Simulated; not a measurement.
# NiO2H2, PBE with spin-orbit coupling: a self-consistent calculation at fixed positions

Program: an electronic-structure code (development build), plane waves with its own PAW datasets. The cell is strained, with displaced atoms. It was generated, and needn't be a real material.

## Input

Lengths are in Å, energies in eV and positions fractional. Keys for the starting density, mixing and convergence are left out.

```yaml
crystal:
  lattice:
    - [3.155113, -0.013519, -0.005765]
    - [-1.589264, 2.777981, 0.003121]
    - [-0.008492, 0.000405, 4.643141]
  atoms:
    - { symbol: Ni, position: [0.992703, 0.00081, 0.999934], spin: 2, spin_axis: [0.72125, 0.60427, 0.33861] }
    - { symbol: O, position: [0.333594, 0.667746, 0.214515] }
    - { symbol: O, position: [0.673534, 0.340394, 0.785426] }
    - { symbol: H, position: [0.33833, 0.661582, 0.452132] }
    - { symbol: H, position: [0.675463, 0.340306, 0.549398] }
kpoints:
  mp_grid: { grid: [7, 6, 4], shift: [0.0, 0.0, 0.5] }
magnetization:
  noncollinear: true
  spin_orbit: true
scf:
  occupations: { method: fermi_dirac }
hamiltonian:
  pseudopotentials: { kind: paw_fr }
  xc: pbe
basis:
  ecutwfc: 420
```

## Result

- Free energy: -7005.2984 eV per cell, -1401.0597 eV per atom (its zero depends on the PAW datasets)
- Energy extrapolated to zero smearing: -7005.2979 eV per cell
- Valence electrons: 32
- k-points at the start of the run: 168
- Spin: spinor wavefunctions
- Total spin moment of the cell: about (1.4, 1.2, 0.7) μB

Electrons near each atom are the smooth valence density's integral over a sphere (radii in Å: Ni 1.38, O 0.95, H 0.66). The spheres may overlap, only waves up to 11 Å⁻¹ are summed, and the values aren't ionic charges. The spin moments are the program's own, under a smooth weight round each atom that overlaps its neighbours', so an atom can show some of a neighbour's spin and they needn't add up to the total.

| Atom | Electrons | Spin moment (x, y, z), μB |
|---|---|---|
| Ni 1 | 17.56 | 1.14, 0.96, 0.54 |
| O 2 | 5.73 | 0.20, 0.17, 0.09 |
| O 3 | 5.73 | 0.20, 0.17, 0.09 |
| H 4 | 0.77 | 0.08, 0.06, 0.04 |
| H 5 | 0.78 | 0.08, 0.06, 0.04 |

Long-wave Fourier components of the smooth valence density, as its integral over the cell times exp(-iG·r), in electrons:

| h k l | d, Å | Re | Im |
|---|---|---|---|
| 0 0 1 | 4.643 | 16.7 | 0.01 |
| 0 1 0 | 2.771 | 8.13 | 0.05 |
| 1 -1 0 | 2.752 | 8.27 | 0.66 |
| 1 0 0 | 2.732 | 8.40 | 0.70 |
| 0 1 1 | 2.380 | 17.8 | -0.20 |
| 0 1 -1 | 2.379 | 5.07 | 0.12 |
| 1 -1 -1 | 2.371 | 4.97 | 0.58 |
| 1 -1 1 | 2.364 | 17.8 | 0.60 |
| 1 0 -1 | 2.358 | 17.9 | 0.39 |
| 1 0 1 | 2.351 | 4.93 | 0.70 |
| 0 0 2 | 2.322 | 5.67 | 0.00 |
| 0 1 2 | 1.780 | 13.1 | -0.14 |
| 0 1 -2 | 1.780 | 10.1 | -0.07 |
| 1 -1 -2 | 1.777 | 9.99 | 0.48 |

This state isn't known to be the ground state.
